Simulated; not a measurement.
# Na4S4C4N4, PBE: a self-consistent calculation at fixed positions

Program: an electronic-structure code (development build), plane waves with its own PAW datasets. The cell matches entry 2106742 of the Crystallography Open Database, at 1.032 times its volume per atom.

## Input

Lengths are in Å, energies in eV and positions fractional. Keys for the starting density, mixing and convergence are left out.

```yaml
crystal:
  lattice:
    - [13.519042, 0.0, 0.0]
    - [0.0, 4.132503, 0.0]
    - [0.0, 0.0, 5.718818]
  atoms:
    - { symbol: Na, position: [0.3919, 0.25, 0.9337] }
    - { symbol: Na, position: [0.1081, 0.75, 0.4337] }
    - { symbol: Na, position: [0.8919, 0.25, 0.5663] }
    - { symbol: Na, position: [0.6081, 0.75, 0.0663] }
    - { symbol: S, position: [0.1856, 0.25, 0.1137] }
    - { symbol: S, position: [0.3144, 0.75, 0.6137] }
    - { symbol: S, position: [0.6856, 0.25, 0.3863] }
    - { symbol: S, position: [0.8144, 0.75, 0.8863] }
    - { symbol: C, position: [0.1127, 0.25, 0.8758] }
    - { symbol: C, position: [0.3873, 0.75, 0.3758] }
    - { symbol: C, position: [0.6127, 0.25, 0.6242] }
    - { symbol: C, position: [0.8873, 0.75, 0.1242] }
    - { symbol: "N", position: [0.0627, 0.25, 0.7066] }
    - { symbol: "N", position: [0.4373, 0.75, 0.2066] }
    - { symbol: "N", position: [0.5627, 0.25, 0.7934] }
    - { symbol: "N", position: [0.9373, 0.75, 0.2934] }
kpoints:
  mp_grid: { grid: [2, 4, 3], shift: [0.5, 0.5, 0.5] }
magnetization:
  spin_polarized: false
scf:
  occupations: { method: fermi_dirac }
  lower_state_search: "off"
hamiltonian:
  pseudopotentials: { kind: paw }
  xc: pbe
basis:
  ecutwfc: 420
```

## Result

- Free energy: -12099.2799 eV per cell, -756.2050 eV per atom (its zero depends on the PAW datasets)
- Energy extrapolated to zero smearing: -12099.2799 eV per cell
- Valence electrons: 96
- k-points at the start of the run: 4
- Spin: not polarised

Electrons near each atom are the smooth valence density's integral over a sphere (radii in Å: Na 1.40, S 1.32, C 1.06, N 1.02). The spheres may overlap, only waves up to 11 Å⁻¹ are summed, and the values aren't ionic charges.

| Atom | Electrons |
|---|---|
| Na 1 | 8.23 |
| Na 2 | 8.23 |
| Na 3 | 8.23 |
| Na 4 | 8.23 |
| S 5 | 5.59 |
| S 6 | 5.59 |
| S 7 | 5.59 |
| S 8 | 5.59 |
| C 9 | 4.75 |
| C 10 | 4.75 |
| C 11 | 4.75 |
| C 12 | 4.75 |
| N 13 | 5.30 |
| N 14 | 5.30 |
| N 15 | 5.30 |
| N 16 | 5.30 |

Long-wave Fourier components of the smooth valence density, as its integral over the cell times exp(-iG·r), in electrons:

| h k l | d, Å | Re | Im |
|---|---|---|---|
| 2 0 0 | 6.760 | 8.18 | 0.00 |
| 1 0 1 | 5.267 | -14.4 | 0.00 |
| 1 0 -1 | 5.267 | -14.4 | 0.00 |
| 2 0 1 | 4.366 | -0.15 | 0.00 |
| 2 0 -1 | 4.366 | 0.15 | 0.00 |
| 3 0 1 | 3.539 | -3.31 | 0.00 |
| 3 0 -1 | 3.539 | -3.31 | 0.00 |
| 2 1 0 | 3.526 | -2.91 | 0.00 |
| 2 -1 0 | 3.526 | 2.91 | 0.00 |
| 4 0 0 | 3.380 | -35.3 | 0.00 |
| 0 1 1 | 3.349 | 24.5 | 0.00 |
| 0 1 -1 | 3.349 | -24.5 | 0.00 |
| 1 1 1 | 3.251 | -26.8 | 0.00 |
| 1 1 -1 | 3.251 | -26.8 | 0.00 |

This state isn't known to be the ground state.
